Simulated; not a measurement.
# ZrSrAg2, PBEsol: a self-consistent calculation at fixed positions

Program: an electronic-structure code (development build), plane waves with its own PAW datasets. The cell is a known structure type with other elements put in, at an estimated volume. It was generated, and needn't be a real material.

## Input

Lengths are in Å, energies in eV and positions fractional. Keys for the starting density, mixing and convergence are left out.

```yaml
crystal:
  lattice:
    - [2.269867, 3.93152, 0.0]
    - [-2.269867, 3.93152, 0.0]
    - [0.0, -2.621014, 5.642334]
  atoms:
    - { symbol: Zr, position: [0.5, 0.5, 0.5] }
    - { symbol: Sr, position: [0.0, 0.0, 0.0] }
    - { symbol: Ag, position: [0.1888, 0.1888, 0.5664] }
    - { symbol: Ag, position: [0.8112, 0.8112, 0.4336] }
kpoints:
  mp_grid: { grid: [5, 5, 3], shift: [0.5, 0.5, 0.5] }
magnetization:
  spin_polarized: false
scf:
  occupations: { method: fermi_dirac, width: 0.0197 }
  lower_state_search: "off"
hamiltonian:
  pseudopotentials: { kind: paw }
  xc: pbesol
basis:
  ecutwfc: 420
```

## Result

- Free energy: -22664.6461 eV per cell, -5666.1615 eV per atom (its zero depends on the PAW datasets)
- Energy extrapolated to zero smearing: -22664.6440 eV per cell
- Valence electrons: 60
- k-points at the start of the run: 24
- Spin: not polarised

Electrons near each atom are the smooth valence density's integral over a sphere (radii in Å: Zr 1.40, Sr 1.40, Ag 1.40). The spheres may overlap, only waves up to 11 Å⁻¹ are summed, and the values aren't ionic charges.

| Atom | Electrons |
|---|---|
| Zr 1 | 10.22 |
| Sr 2 | 8.01 |
| Ag 3 | 18.42 |
| Ag 4 | 18.42 |

Long-wave Fourier components of the smooth valence density, as its integral over the cell times exp(-iG·r), in electrons:

| h k l | d, Å | Re | Im |
|---|---|---|---|
| 0 0 1 | 5.642 | -32.6 | 0.00 |
| 0 1 0 | 3.830 | 9.40 | 0.00 |
| 1 1 -1 | 3.830 | 9.41 | 0.00 |
| 1 0 0 | 3.830 | 9.40 | 0.00 |
| 0 1 -1 | 3.566 | -7.67 | 0.00 |
| 1 1 0 | 3.566 | -7.67 | 0.00 |
| 1 0 -1 | 3.566 | -7.67 | 0.00 |
| 0 1 1 | 2.880 | 10.8 | 0.00 |
| 1 0 1 | 2.880 | 10.8 | 0.00 |
| 1 1 -2 | 2.880 | 10.8 | 0.00 |
| 0 0 2 | 2.821 | 25.9 | 0.00 |
| 0 1 -2 | 2.565 | 19.5 | 0.00 |
| 1 0 -2 | 2.565 | 19.5 | 0.00 |
| 1 1 1 | 2.565 | 19.5 | 0.00 |

This state isn't known to be the ground state.
